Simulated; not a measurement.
# Li2SnTeO6, r2SCAN: a self-consistent calculation at fixed positions

Program: an electronic-structure code (development build), plane waves with its own PAW datasets. The cell is a known structure type with other elements put in, at an estimated volume. It was generated, and needn't be a real material.

## Input

Lengths are in Å, energies in eV and positions fractional. Keys for the starting density, mixing and convergence are left out.

```yaml
crystal:
  lattice:
    - [2.551169, 4.418752, 0.0]
    - [-2.551169, 4.418752, 0.0]
    - [0.0, -2.945834, 4.880035]
  atoms:
    - { symbol: Li, position: [0.30167, 0.30167, 0.90501] }
    - { symbol: Li, position: [0.03233, 0.03233, 0.09699] }
    - { symbol: Sn, position: [0.50701, 0.50701, 0.52103] }
    - { symbol: Te, position: [0.82695, 0.82695, 0.48085] }
    - { symbol: O, position: [0.873, 0.617, 0.725] }
    - { symbol: O, position: [0.235, 0.873, 0.725] }
    - { symbol: O, position: [0.617, 0.235, 0.725] }
    - { symbol: O, position: [0.103, 0.455, 0.275] }
    - { symbol: O, position: [0.717, 0.103, 0.275] }
    - { symbol: O, position: [0.455, 0.717, 0.275] }
kpoints:
  mp_grid: { grid: [4, 4, 4], shift: [0.0, 0.0, 0.0] }
magnetization:
  spin_polarized: false
scf:
  occupations: { method: fermi_dirac }
  lower_state_search: "off"
hamiltonian:
  pseudopotentials: { kind: paw }
  xc: r2scan
basis:
  ecutwfc: 500
```

## Result

- Free energy: -16855.7098 eV per cell, -1685.5710 eV per atom (its zero depends on the PAW datasets)
- Energy extrapolated to zero smearing: -16855.7098 eV per cell
- Valence electrons: 72
- k-points at the start of the run: 14
- Spin: not polarised

Electrons near each atom are the smooth valence density's integral over a sphere (radii in Å: Li 1.40, Sn 1.40, Te 1.40, O 0.95). The spheres may overlap, only waves up to 11 Å⁻¹ are summed, and the values aren't ionic charges.

| Atom | Electrons |
|---|---|
| Li 1 | 2.92 |
| Li 2 | 2.97 |
| Sn 3 | 13.63 |
| Te 4 | 15.09 |
| O 5 | 5.84 |
| O 6 | 5.84 |
| O 7 | 5.84 |
| O 8 | 5.83 |
| O 9 | 5.83 |
| O 10 | 5.83 |

Long-wave Fourier components of the smooth valence density, as the integral over the cell of the density times exp(-iG·r), in electrons:

| h k l | d, Å | Re | Im |
|---|---|---|---|
| 0 0 1 | 4.880 | -24.2 | -0.04 |
| 0 1 0 | 4.230 | -4.97 | 10.6 |
| 1 0 0 | 4.230 | -4.97 | 10.6 |
| 1 1 -1 | 4.230 | -4.97 | -10.6 |
| 0 1 -1 | 3.783 | 5.32 | -10.9 |
| 1 0 -1 | 3.783 | 5.32 | -10.9 |
| 1 1 0 | 3.783 | 5.32 | 10.9 |
| 0 1 1 | 2.819 | 5.17 | -11.0 |
| 1 1 -2 | 2.819 | 5.17 | 11.0 |
| 1 0 1 | 2.819 | 5.17 | -11.0 |
| 1 2 -1 | 2.551 | 6.81 | 0.08 |
| 1 -1 0 | 2.551 | 6.81 | 0.08 |
| 2 1 -1 | 2.551 | 6.81 | -0.08 |
| 0 1 -2 | 2.441 | -1.58 | 4.29 |

This state isn't known to be the ground state.
